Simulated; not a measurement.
# F6PtMn, r2SCAN with spin-orbit coupling: a self-consistent calculation at fixed positions

Program: an electronic-structure code (development build), plane waves with its own PAW datasets. The cell is strained, with displaced atoms. It was generated, and needn't be a real material.

## Input

Lengths are in Å, energies in eV and positions fractional. Keys for the starting density, mixing and convergence are left out.

```yaml
crystal:
  lattice:
    - [5.016288, -0.161643, 0.175066]
    - [-2.648131, 4.35111, -0.107727]
    - [0.256467, -2.868586, 4.780845]
  atoms:
    - { symbol: F, position: [0.216635, 0.865712, 0.743249] }
    - { symbol: F, position: [0.878662, 0.095517, 0.727395] }
    - { symbol: F, position: [0.646377, 0.521891, 0.763866] }
    - { symbol: F, position: [0.742461, 0.076853, 0.221924] }
    - { symbol: F, position: [0.137947, 0.919515, 0.259333] }
    - { symbol: F, position: [0.376711, 0.502046, 0.237315] }
    - { symbol: Pt, position: [0.010775, 0.999083, 0.989797] }
    - { symbol: Mn, position: [0.509757, 0.972452, 0.489204], spin: 4.5, spin_axis: [-0.49965, 0.03213, -0.86563] }
kpoints:
  mp_grid: { grid: [5, 5, 4], shift: [0.5, 0.0, 0.0] }
magnetization:
  noncollinear: true
  spin_orbit: true
scf:
  occupations: { method: fermi_dirac, width: 0.0934 }
hamiltonian:
  pseudopotentials: { kind: paw_fr }
  xc: r2scan
basis:
  ecutwfc: 500
```

## Result

- Free energy: -21270.9942 eV per cell, -2658.8743 eV per atom (its zero depends on the PAW datasets)
- Energy extrapolated to zero smearing: -21270.9933 eV per cell
- Valence electrons: 75
- k-points at the start of the run: 100
- Spin: spinor wavefunctions
- Total spin moment of the cell: about (-2.5, 0.2, -4.3) μB

Electrons near each atom are the smooth valence density's integral over a sphere (radii in Å: F 0.96, Pt 1.40, Mn 1.40). The spheres may overlap, only waves up to 11 Å⁻¹ are summed, and the values aren't ionic charges. The spin moments are the program's own, under a smooth weight round each atom that overlaps its neighbours', so an atom can show some of a neighbour's spin and they needn't add up to the total.

| Atom | Electrons | Spin moment (x, y, z), μB |
|---|---|---|
| F 1 | 6.95 | -0.11, 0.01, -0.20 |
| F 2 | 6.75 | -0.11, 0.01, -0.20 |
| F 3 | 6.81 | -0.07, 0.01, -0.12 |
| F 4 | 6.88 | -0.14, 0.01, -0.25 |
| F 5 | 6.73 | -0.06, 0.01, -0.11 |
| F 6 | 6.84 | -0.19, 0.01, -0.32 |
| Pt 7 | 18.18 | -0.09, 0.02, -0.16 |
| Mn 8 | 14.75 | -2.08, 0.13, -3.60 |

Long-wave Fourier components of the smooth valence density, as its integral over the cell times exp(-iG·r), in electrons:

| h k l | d, Å | Re | Im |
|---|---|---|---|
| 0 0 1 | 4.759 | 2.31 | 0.07 |
| 1 -1 0 | 4.164 | 6.10 | 2.18 |
| 0 1 -1 | 4.092 | 1.77 | -0.71 |
| 1 0 0 | 4.087 | 2.57 | 0.14 |
| 1 -1 1 | 3.883 | 30.9 | -1.93 |
| 0 1 0 | 3.651 | 30.8 | 4.10 |
| 1 0 -1 | 3.534 | 27.0 | -4.52 |
| 1 0 1 | 2.795 | 13.3 | 3.22 |
| 0 1 -2 | 2.745 | 14.9 | -0.25 |
| 1 -1 -1 | 2.699 | 13.0 | -3.25 |
| 1 -2 1 | 2.542 | 4.27 | -4.84 |
| 2 -1 0 | 2.500 | 4.00 | -4.33 |
| 1 -1 2 | 2.475 | 0.31 | 2.46 |
| 1 1 -1 | 2.405 | 5.48 | -1.18 |

This state isn't known to be the ground state.
